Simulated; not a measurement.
# Nb2P2, B3LYP5: a self-consistent calculation at fixed positions

Program: an electronic-structure code (development build), plane waves with its own PAW datasets. The cell is strained, with displaced atoms. It was generated, and needn't be a real material.

## Input

Lengths are in Å, energies in eV and positions fractional. Keys for the starting density, mixing and convergence are left out.

```yaml
crystal:
  lattice:
    - [0.049558, 3.324623, 0.044121]
    - [3.297061, 0.049558, -0.025267]
    - [1.716549, 1.611587, -5.676499]
  atoms:
    - { symbol: Nb, position: [0.002747, 0.988499, 0.956471] }
    - { symbol: Nb, position: [0.7212, 0.240471, 0.471554] }
    - { symbol: P, position: [0.55557, 0.519326, 0.955707] }
    - { symbol: P, position: [0.258979, 0.720046, 0.514519] }
kpoints:
  mp_grid: { grid: [4, 4, 2], shift: [0, 0, 0] }
magnetization:
  spin_polarized: false
scf:
  occupations: { method: fermi_dirac, width: 0.031 }
hamiltonian:
  pseudopotentials: { kind: paw }
  xc: b3lyp5
basis:
  ecutwfc: 420
```

## Result

The hybrid ran on the mesh above. Its free energy and density were then corrected to a 6×6×3 mesh, by adding the change that a BLYP run showed between the two meshes.

- Free energy: -10634.5190 eV per cell, -2658.6298 eV per atom (its zero depends on the PAW datasets)
- Valence electrons: 36
- k-points at the start of the run: 20
- Spin: not polarised

Electrons near each atom are the smooth valence density's integral over a sphere (radii in Å: Nb 1.40, P 1.39). The spheres may overlap, only waves up to 11 Å⁻¹ are summed, and the values aren't ionic charges.

| Atom | Electrons |
|---|---|
| Nb 1 | 11.86 |
| Nb 2 | 11.81 |
| P 3 | 5.38 |
| P 4 | 5.34 |

Long-wave Fourier components of the smooth valence density, as its integral over the cell times exp(-iG·r), in electrons:

| h k l | d, Å | Re | Im |
|---|---|---|---|
| 0 0 1 | 5.684 | -0.35 | 2.35 |
| 1 0 0 | 3.212 | 3.85 | 5.78 |
| 0 1 1 | 3.179 | 3.33 | 7.23 |
| 1 0 1 | 3.166 | 7.84 | -2.70 |
| 0 1 0 | 3.152 | 5.28 | -4.42 |
| 0 0 2 | 2.842 | 14.5 | 6.17 |
| 1 0 -1 | 2.532 | 4.40 | -5.16 |
| 0 1 2 | 2.506 | 5.48 | -1.10 |
| 0 1 -1 | 2.467 | 5.03 | 3.56 |
| 1 0 2 | 2.466 | 0.47 | 6.01 |
| 1 1 1 | 2.376 | 0.13 | -0.62 |
| 1 -1 0 | 2.305 | 0.03 | -0.95 |
| 1 1 0 | 2.198 | 9.78 | 1.03 |
| 1 1 2 | 2.186 | 8.40 | 4.89 |

This state isn't known to be the ground state.
